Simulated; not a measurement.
# LuYb5, a composed functional: a self-consistent calculation at fixed positions

Program: an electronic-structure code (development build), plane waves with its own PAW datasets. The cell is a known structure type with other elements put in, then strained and with its atoms displaced. It was generated, and needn't be a real material.

## Input

Lengths are in Å, energies in eV and positions fractional. Keys for the starting density, mixing and convergence are left out.

```yaml
crystal:
  lattice:
    - [5.940899, 0.102246, 0.037944]
    - [-2.881902, 5.13491, 0.00522]
    - [0.031154, 0.022936, 4.785278]
  atoms:
    - { symbol: Lu, position: [0.991221, 0.008225, 0.99941] }
    - { symbol: Yb, position: [0.508103, 0.999337, 0.514176], spin: 1.0 }
    - { symbol: Yb, position: [0.50551, 0.501422, 0.490593], spin: 1.0 }
    - { symbol: Yb, position: [0.994058, 0.510045, 0.492736], spin: 1.0 }
    - { symbol: Yb, position: [0.316176, 0.652858, 0.000329], spin: 1.0 }
    - { symbol: Yb, position: [0.674319, 0.322341, 0.989966], spin: 1.0 }
kpoints:
  mp_grid: { grid: [2, 2, 2], shift: [0, 0, 0] }
magnetization:
  spin_polarized: true
scf:
  occupations: { method: fermi_dirac, width: 0.0312 }
hamiltonian:
  pseudopotentials: { kind: paw }
  xc:
    exchange: hjs_pbesol
    correlation: pbesol
    exx: { coeff: 0.259, omega: 0.266 }
basis:
  ecutwfc: 420
```

## Result

The hybrid ran on the mesh above. Its free energy and density were then corrected to a 4×4×4 mesh, by adding the change that a PBEsol run showed between the two meshes.

- Free energy: -83173.1292 eV per cell, -13862.1882 eV per atom (its zero depends on the PAW datasets)
- Valence electrons: 145
- k-points at the start of the run: 8
- Spin: collinear
- Total spin moment of the cell: about 0.3 μB

Electrons near each atom are the smooth valence density's integral over a sphere (radii in Å: Lu 1.40, Yb 1.40). The spheres may overlap, only waves up to 11 Å⁻¹ are summed, and the values aren't ionic charges. The spin moments are the program's own, from other spheres that don't overlap.

| Atom | Electrons | Spin moment, μB |
|---|---|---|
| Lu 1 | 22.72 | 0.04 |
| Yb 2 | 22.47 | 0.02 |
| Yb 3 | 22.48 | 0.01 |
| Yb 4 | 22.49 | 0.01 |
| Yb 5 | 22.45 | 0.01 |
| Yb 6 | 22.48 | 0.01 |

Long-wave Fourier components of the smooth valence density, as its integral over the cell times exp(-iG·r), in electrons:

| h k l | d, Å | Re | Im |
|---|---|---|---|
| 1 0 0 | 5.230 | -17.1 | 3.22 |
| 0 1 0 | 5.184 | -20.2 | -1.20 |
| 1 -1 0 | 5.078 | -22.2 | 1.95 |
| 0 0 1 | 4.785 | 0.81 | 1.00 |
| 1 0 1 | 3.558 | 20.0 | -3.47 |
| 0 1 1 | 3.532 | 19.5 | -0.61 |
| 1 0 -1 | 3.503 | 22.0 | 0.14 |
| 0 1 -1 | 3.500 | 17.2 | -6.75 |
| 1 -1 1 | 3.494 | 16.9 | 1.81 |
| 1 -1 -1 | 3.471 | 15.4 | 6.64 |
| 1 1 0 | 3.032 | 33.6 | 4.05 |
| 2 -1 0 | 2.969 | 33.0 | -0.83 |
| 1 -2 0 | 2.943 | 32.6 | 2.46 |
| 2 0 0 | 2.615 | 41.7 | -0.88 |

This state isn't known to be the ground state.
